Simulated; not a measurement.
# B2Ru, a composed functional: a self-consistent calculation at fixed positions

Program: an electronic-structure code (development build), plane waves with its own PAW datasets. The cell is a known structure type with other elements put in, at an estimated volume. It was generated, and needn't be a real material.

## Input

Lengths are in Å, energies in eV and positions fractional. Keys for the starting density, mixing and convergence are left out.

```yaml
crystal:
  lattice:
    - [2.9788312, 0.0, 0.0]
    - [-1.4894156, 2.57974601, 0.0]
    - [0.0, 0.0, 3.20565152]
  atoms:
    - { symbol: B, position: [0.3333, 0.6667, 0.5] }
    - { symbol: B, position: [0.6666, 0.3333, 0.5] }
    - { symbol: Ru, position: [0.0, 0.0, 0.0] }
kpoints:
  mp_grid: { grid: [7, 7, 6], shift: [0.0, 0.0, 0.5] }
magnetization:
  spin_polarized: false
scf:
  occupations: { method: fermi_dirac }
  lower_state_search: "off"
hamiltonian:
  pseudopotentials: { kind: paw }
  xc: { exchange: r2scan, correlation: pbesol }
basis:
  ecutwfc: 500
```

## Result

- Free energy: -6212.1969 eV per cell, -2070.7323 eV per atom (its zero depends on the PAW datasets)
- Energy extrapolated to zero smearing: -6212.1681 eV per cell
- Valence electrons: 22
- k-points at the start of the run: 48
- Spin: not polarised

Electrons near each atom are the smooth valence density's integral over a sphere (radii in Å: B 1.15, Ru 1.40). The spheres may overlap, only waves up to 11 Å⁻¹ are summed, and the values aren't ionic charges.

| Atom | Electrons |
|---|---|
| B 1 | 3.56 |
| B 2 | 3.56 |
| Ru 3 | 15.59 |

Long-wave Fourier components of the smooth valence density, as its integral over the cell times exp(-iG·r), in electrons:

| h k l | d, Å | Re | Im |
|---|---|---|---|
| 0 0 1 | 3.206 | 7.16 | 0.00 |
| 0 1 0 | 2.580 | 7.22 | 0.00 |
| 1 0 0 | 2.580 | 7.22 | 0.00 |
| 1 -1 0 | 2.580 | 7.22 | 0.00 |
| 0 1 1 | 2.010 | 6.38 | 0.00 |
| 0 1 -1 | 2.010 | 6.38 | 0.00 |
| 1 0 1 | 2.010 | 6.38 | 0.00 |
| 1 0 -1 | 2.010 | 6.38 | 0.00 |
| 1 -1 1 | 2.010 | 6.38 | 0.00 |
| 1 -1 -1 | 2.010 | 6.38 | 0.00 |
| 0 0 2 | 1.603 | 4.11 | 0.00 |
| 1 1 0 | 1.489 | 3.08 | 0.00 |
| 1 -2 0 | 1.489 | 3.08 | 0.00 |
| 2 -1 0 | 1.489 | 3.08 | 0.00 |

This state isn't known to be the ground state.
